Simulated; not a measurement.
# Ga4Te8Sr2Cl4Si2H8C2, r2SCAN: a self-consistent calculation at fixed positions

Program: an electronic-structure code (development build), plane waves with its own PAW datasets. The cell is a stack of two films. It was generated, and needn't be a real material.

## Input

Lengths are in Å, energies in eV and positions fractional. Keys for the starting density, mixing and convergence are left out.

```yaml
crystal:
  lattice:
    - [6.313836, 0.002595, 0.000708]
    - [-3.091043, 5.77059, 0.001806]
    - [0.002235, 0.007445, 19.907777]
  atoms:
    - { symbol: Ga, position: [0.685327, 0.59653, 0.257301] }
    - { symbol: Ga, position: [0.204727, 0.090668, 0.258472] }
    - { symbol: Ga, position: [0.211588, 0.087828, 0.576146] }
    - { symbol: Ga, position: [0.694434, 0.607635, 0.575634] }
    - { symbol: Te, position: [0.949992, 0.846724, 0.05384] }
    - { symbol: Te, position: [0.45666, 0.354461, 0.149934] }
    - { symbol: Te, position: [0.95064, 0.846866, 0.465088] }
    - { symbol: Te, position: [0.449594, 0.345417, 0.367938] }
    - { symbol: Te, position: [0.111199, 0.660011, 0.259324] }
    - { symbol: Te, position: [0.786995, 0.02994, 0.261624] }
    - { symbol: Te, position: [0.271264, 0.509215, 0.57355] }
    - { symbol: Te, position: [0.630597, 0.183079, 0.574468] }
    - { symbol: Sr, position: [0.948853, 0.343694, 0.104321] }
    - { symbol: Sr, position: [0.948666, 0.346723, 0.414254] }
    - { symbol: Cl, position: [0.692134, 0.971309, 0.839489] }
    - { symbol: Cl, position: [0.883384, 0.42836, 0.723155] }
    - { symbol: Cl, position: [0.130381, 0.717503, 0.903176] }
    - { symbol: Cl, position: [0.436564, 0.6706, 0.658773] }
    - { symbol: Si, position: [0.450481, 0.682208, 0.890601] }
    - { symbol: Si, position: [0.118449, 0.703505, 0.671817] }
    - { symbol: H, position: [0.555509, 0.702623, 0.945355] }
    - { symbol: H, position: [0.645171, 0.225051, 0.968967] }
    - { symbol: C, position: [0.389224, 0.409226, 0.850306] }
    - { symbol: C, position: [0.177158, 0.97798, 0.71214] }
    - { symbol: H, position: [0.31116, 0.409108, 0.804886] }
    - { symbol: H, position: [0.268571, 0.987046, 0.758858] }
    - { symbol: H, position: [0.259522, 0.262966, 0.874399] }
    - { symbol: H, position: [0.323487, 0.128497, 0.686002] }
    - { symbol: H, position: [0.560745, 0.401311, 0.840304] }
    - { symbol: H, position: [0.004743, 0.987353, 0.721018] }
kpoints:
  mp_grid: { grid: [3, 3, 1], shift: [0.5, 0.0, 0.5] }
magnetization:
  spin_polarized: false
scf:
  occupations: { method: fermi_dirac }
  lower_state_search: "off"
hamiltonian:
  pseudopotentials: { kind: paw }
  xc: r2scan
basis:
  ecutwfc: 500
```

## Result

- Free energy: -84478.6257 eV per cell, -2815.9542 eV per atom (its zero depends on the PAW datasets)
- Energy extrapolated to zero smearing: -84478.4693 eV per cell
- Valence electrons: 252
- k-points at the start of the run: 5
- Spin: not polarised

Electrons near each atom are the smooth valence density's integral over a sphere (radii in Å: Ga 1.40, Te 1.40, Sr 1.40, Cl 1.28, Si 1.40, H 0.66, C 1.06). The spheres may overlap, only waves up to 11 Å⁻¹ are summed, and the values aren't ionic charges.

| Atom | Electrons |
|---|---|
| Ga 1 | 12.08 |
| Ga 2 | 12.07 |
| Ga 3 | 12.09 |
| Ga 4 | 12.18 |
| Te 5 | 13.99 |
| Te 6 | 14.14 |
| Te 7 | 14.12 |
| Te 8 | 14.18 |
| Te 9 | 14.24 |
| Te 10 | 14.25 |
| Te 11 | 14.68 |
| Te 12 | 14.29 |
| Sr 13 | 7.94 |
| Sr 14 | 7.98 |
| Cl 15 | 6.31 |
| Cl 16 | 6.35 |
| Cl 17 | 6.24 |
| Cl 18 | 6.74 |
| Si 19 | 4.44 |
| Si 20 | 4.20 |
| H 21 | 0.90 |
| H 22 | 0.49 |
| C 23 | 4.66 |
| C 24 | 4.52 |
| H 25 | 0.95 |
| H 26 | 0.88 |
| H 27 | 0.92 |
| H 28 | 0.85 |
| H 29 | 0.81 |
| H 30 | 0.80 |

Long-wave Fourier components of the smooth valence density, as its integral over the cell times exp(-iG·r), in electrons:

| h k l | d, Å | Re | Im |
|---|---|---|---|
| 0 0 1 | 19.908 | -46.8 | -34.2 |
| 0 0 2 | 9.954 | -13.3 | -32.2 |
| 0 0 3 | 6.636 | -5.95 | 55.7 |
| 0 1 0 | 5.772 | -13.6 | -2.83 |
| 1 0 0 | 5.567 | 11.1 | -1.39 |
| 0 1 1 | 5.545 | -4.01 | 12.0 |
| 0 1 -1 | 5.543 | 16.7 | 10.7 |
| 1 -1 0 | 5.512 | 37.4 | -29.6 |
| 1 0 1 | 5.362 | 17.1 | -9.91 |
| 1 0 -1 | 5.361 | -1.99 | 17.0 |
| 1 -1 -1 | 5.312 | 8.82 | 29.4 |
| 1 -1 1 | 5.312 | -22.1 | -15.7 |
| 0 1 2 | 4.995 | -3.42 | 11.6 |
| 0 1 -2 | 4.992 | 8.62 | -1.88 |

This state isn't known to be the ground state.
